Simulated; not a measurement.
# As4Er2Ni8, PBE: a self-consistent calculation at fixed positions

Program: an electronic-structure code (development build), plane waves with its own PAW datasets. The cell is strained, with displaced atoms. It was generated, and needn't be a real material.

## Input

Lengths are in Å, energies in eV and positions fractional. Keys for the starting density, mixing and convergence are left out.

```yaml
crystal:
  lattice:
    - [7.280403, -0.001688, 0.035134]
    - [-0.001688, 7.353475, 0.070869]
    - [0.018293, 0.0369, 3.811886]
  atoms:
    - { symbol: As, position: [0.215828, 0.781161, 0.954608] }
    - { symbol: As, position: [0.739801, 0.74194, 0.522674] }
    - { symbol: As, position: [0.798981, 0.223848, 0.026648] }
    - { symbol: As, position: [0.269155, 0.290949, 0.525445] }
    - { symbol: Er, position: [0.022966, 0.035956, 0.544625] }
    - { symbol: Er, position: [0.494832, 0.494432, 0.006477] }
    - { symbol: Ni, position: [0.367696, 0.121414, 0.922707] }
    - { symbol: Ni, position: [0.399437, 0.881171, 0.479077] }
    - { symbol: Ni, position: [0.640803, 0.918673, 0.008559] }
    - { symbol: Ni, position: [0.628915, 0.16428, 0.495122] }
    - { symbol: Ni, position: [0.864525, 0.418591, 0.488244] }
    - { symbol: Ni, position: [0.924686, 0.659389, 0.008961] }
    - { symbol: Ni, position: [0.156765, 0.573903, 0.525803] }
    - { symbol: Ni, position: [0.092589, 0.348898, 0.024243] }
kpoints:
  mp_grid: { grid: [3, 3, 5], shift: [0.5, 0.0, 0.5] }
magnetization:
  spin_polarized: false
scf:
  occupations: { method: fermi_dirac }
  lower_state_search: "off"
hamiltonian:
  pseudopotentials: { kind: paw }
  xc: pbe
basis:
  ecutwfc: 420
```

## Result

- Free energy: -90320.8983 eV per cell, -6451.4927 eV per atom (its zero depends on the PAW datasets)
- Energy extrapolated to zero smearing: -90320.2154 eV per cell
- Valence electrons: 248
- k-points at the start of the run: 23
- Spin: not polarised

Electrons near each atom are the smooth valence density's integral over a sphere (radii in Å: As 1.40, Er 1.40, Ni 1.38). The spheres may overlap, only waves up to 11 Å⁻¹ are summed, and the values aren't ionic charges.

| Atom | Electrons |
|---|---|
| As 1 | 14.41 |
| As 2 | 14.32 |
| As 3 | 14.60 |
| As 4 | 14.85 |
| Er 5 | 20.17 |
| Er 6 | 20.03 |
| Ni 7 | 18.02 |
| Ni 8 | 17.71 |
| Ni 9 | 17.77 |
| Ni 10 | 17.91 |
| Ni 11 | 17.87 |
| Ni 12 | 17.85 |
| Ni 13 | 18.00 |
| Ni 14 | 18.09 |

Long-wave Fourier components of the smooth valence density, as its integral over the cell times exp(-iG·r), in electrons:

| h k l | d, Å | Re | Im |
|---|---|---|---|
| 0 1 0 | 7.352 | -0.52 | -11.6 |
| 1 0 0 | 7.280 | 6.70 | -3.94 |
| 1 -1 0 | 5.175 | -26.4 | 4.90 |
| 1 1 0 | 5.172 | -27.7 | 3.28 |
| 0 0 1 | 3.811 | -1.34 | 10.7 |
| 0 2 0 | 3.676 | -3.08 | -0.01 |
| 2 0 0 | 3.640 | -3.39 | -1.50 |
| 0 1 1 | 3.411 | -10.7 | 12.1 |
| 1 0 1 | 3.390 | 0.24 | 1.64 |
| 1 0 -1 | 3.363 | -24.1 | 0.54 |
| 0 1 -1 | 3.357 | -9.72 | -3.54 |
| 1 -2 0 | 3.282 | -10.6 | 2.12 |
| 1 2 0 | 3.281 | -1.13 | -13.8 |
| 2 -1 0 | 3.263 | -3.71 | -2.78 |

This state isn't known to be the ground state.
